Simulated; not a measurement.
# Se2Cl8Ce4, PBE: a self-consistent calculation at fixed positions

Program: an electronic-structure code (development build), plane waves with its own PAW datasets. The cell is a known structure type with other elements put in, then strained and with its atoms displaced. It was generated, and needn't be a real material.

## Input

Lengths are in Å, energies in eV and positions fractional. Keys for the starting density, mixing and convergence are left out.

```yaml
crystal:
  lattice:
    - [0.032867, 6.680259, -0.039867]
    - [7.782689, -3.30107, 0.006806]
    - [1.02209, 0.048406, -7.211348]
  atoms:
    - { symbol: Se, position: [0.945684, 0.003945, 0.755382] }
    - { symbol: Se, position: [0.060371, 0.989846, 0.25908] }
    - { symbol: Cl, position: [0.313437, 0.814449, 0.924668] }
    - { symbol: Cl, position: [0.4858, 0.177857, 0.570907] }
    - { symbol: Cl, position: [0.693792, 0.176887, 0.082821] }
    - { symbol: Cl, position: [0.51836, 0.824442, 0.413151] }
    - { symbol: Cl, position: [0.142812, 0.44718, 0.676797] }
    - { symbol: Cl, position: [0.703659, 0.563815, 0.816063] }
    - { symbol: Cl, position: [0.856247, 0.549784, 0.318935] }
    - { symbol: Cl, position: [0.302668, 0.432564, 0.189636] }
    - { symbol: Ce, position: [0.310402, 0.207436, 0.911618] }
    - { symbol: Ce, position: [0.093378, 0.783674, 0.572258] }
    - { symbol: Ce, position: [0.686794, 0.775102, 0.07297] }
    - { symbol: Ce, position: [0.909522, 0.228244, 0.421895] }
kpoints:
  mp_grid: { grid: [3, 3, 3], shift: [0.5, 0.5, 0.5] }
magnetization:
  spin_polarized: false
scf:
  occupations: { method: fermi_dirac }
  lower_state_search: "off"
hamiltonian:
  pseudopotentials: { kind: paw }
  xc: pbe
basis:
  ecutwfc: 420
```

## Result

- Free energy: -45905.9576 eV per cell, -3278.9970 eV per atom (its zero depends on the PAW datasets)
- Energy extrapolated to zero smearing: -45905.2951 eV per cell
- Valence electrons: 136
- k-points at the start of the run: 14
- Spin: not polarised

Electrons near each atom are the smooth valence density's integral over a sphere (radii in Å: Se 1.40, Cl 1.28, Ce 1.40). The spheres may overlap, only waves up to 11 Å⁻¹ are summed, and the values aren't ionic charges.

| Atom | Electrons |
|---|---|
| Se 1 | 15.25 |
| Se 2 | 15.21 |
| Cl 3 | 6.22 |
| Cl 4 | 6.24 |
| Cl 5 | 6.22 |
| Cl 6 | 6.23 |
| Cl 7 | 6.24 |
| Cl 8 | 6.24 |
| Cl 9 | 6.24 |
| Cl 10 | 6.23 |
| Ce 11 | 9.25 |
| Ce 12 | 9.25 |
| Ce 13 | 9.24 |
| Ce 14 | 9.23 |

Long-wave Fourier components of the smooth valence density, as its integral over the cell times exp(-iG·r), in electrons:

| h k l | d, Å | Re | Im |
|---|---|---|---|
| 0 1 0 | 7.720 | 25.0 | 0.56 |
| 0 0 1 | 7.209 | -1.24 | -0.49 |
| 1 0 0 | 6.149 | 22.9 | -0.38 |
| 1 -1 0 | 6.112 | 22.1 | -1.49 |
| 0 1 1 | 5.687 | 1.17 | 1.59 |
| 0 1 -1 | 4.931 | -0.11 | 0.56 |
| 1 0 1 | 4.843 | -10.5 | 1.51 |
| 1 -1 -1 | 4.770 | 11.0 | -0.42 |
| 1 -1 1 | 4.561 | 16.9 | 1.97 |
| 1 0 -1 | 4.530 | -18.7 | 0.65 |
| 1 1 0 | 4.093 | 12.9 | -1.26 |
| 1 -2 0 | 4.061 | 13.5 | -2.51 |
| 0 2 0 | 3.860 | 3.67 | 0.67 |
| 1 1 1 | 3.759 | -15.2 | -1.03 |

This state isn't known to be the ground state.
